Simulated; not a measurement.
# Ho2C4, r2SCAN: a self-consistent calculation at fixed positions

Program: an electronic-structure code (development build), plane waves with its own PAW datasets. The cell matches entry 1528325 of the Crystallography Open Database, at 0.989 times its volume per atom.

## Input

Lengths are in Å, energies in eV and positions fractional. Keys for the starting density, mixing and convergence are left out.

```yaml
crystal:
  lattice:
    - [-1.80985769, 1.80985769, 3.0547887]
    - [1.80985769, -1.80985769, 3.0547887]
    - [3.61971538, 3.61971538, -6.10957741]
  atoms:
    - { symbol: Ho, position: [0.0, 0.0, 0.0], spin: 4.0 }
    - { symbol: Ho, position: [0.0, 0.0, 0.5], spin: 4.0 }
    - { symbol: C, position: [0.3957, 0.3957, 0.0] }
    - { symbol: C, position: [0.3957, 0.3957, 0.5] }
    - { symbol: C, position: [0.6043, 0.6043, 0.0] }
    - { symbol: C, position: [0.6043, 0.6043, 0.5] }
kpoints:
  mp_grid: { grid: [6, 6, 4], shift: [0.0, 0.0, 0.0] }
magnetization:
  spin_polarized: true
scf:
  occupations: { method: fermi_dirac }
  lower_state_search: "off"
hamiltonian:
  pseudopotentials: { kind: paw }
  xc: r2scan
basis:
  ecutwfc: 500
```

## Result

- Free energy: -23672.8234 eV per cell, -3945.4706 eV per atom (its zero depends on the PAW datasets)
- Energy extrapolated to zero smearing: -23672.7786 eV per cell
- Valence electrons: 58
- k-points at the start of the run: 47
- Spin: collinear
- Total spin moment of the cell: about 7.5 μB

Electrons near each atom are the smooth valence density's integral over a sphere (radii in Å: Ho 1.40, C 1.06). The spheres may overlap, only waves up to 11 Å⁻¹ are summed, and the values aren't ionic charges. The spin moments are the program's own, from other spheres that don't overlap.

| Atom | Electrons | Spin moment, μB |
|---|---|---|
| Ho 1 | 18.90 | 3.79 |
| Ho 2 | 18.90 | 3.79 |
| C 3 | 4.33 | -0.01 |
| C 4 | 4.33 | -0.01 |
| C 5 | 4.33 | -0.01 |
| C 6 | 4.33 | -0.01 |

Long-wave Fourier components of the smooth valence density, as its integral over the cell times exp(-iG·r), in electrons:

| h k l | d, Å | Re | Im |
|---|---|---|---|
| 0 1 -2 | 3.114 | 19.8 | 0.00 |
| 0 1 0 | 3.114 | 19.8 | 0.00 |
| 1 0 0 | 3.114 | 19.8 | 0.00 |
| 1 0 -2 | 3.114 | 19.8 | 0.00 |
| 1 1 -2 | 3.055 | 29.2 | 0.00 |
| 0 0 2 | 2.559 | 32.0 | 0.00 |
| 1 -1 0 | 2.559 | 32.0 | 0.00 |
| 0 2 -2 | 1.962 | 19.3 | 0.00 |
| 1 1 -4 | 1.962 | 19.3 | 0.00 |
| 1 1 0 | 1.962 | 19.4 | 0.00 |
| 2 0 -2 | 1.962 | 19.3 | 0.00 |
| 1 -1 2 | 1.810 | 20.2 | 0.00 |
| 1 -1 -2 | 1.810 | 20.2 | 0.00 |
| 1 2 -4 | 1.775 | 17.0 | 0.00 |

This state isn't known to be the ground state. An open f shell has many self-consistent states, and a run often ends in a higher one.
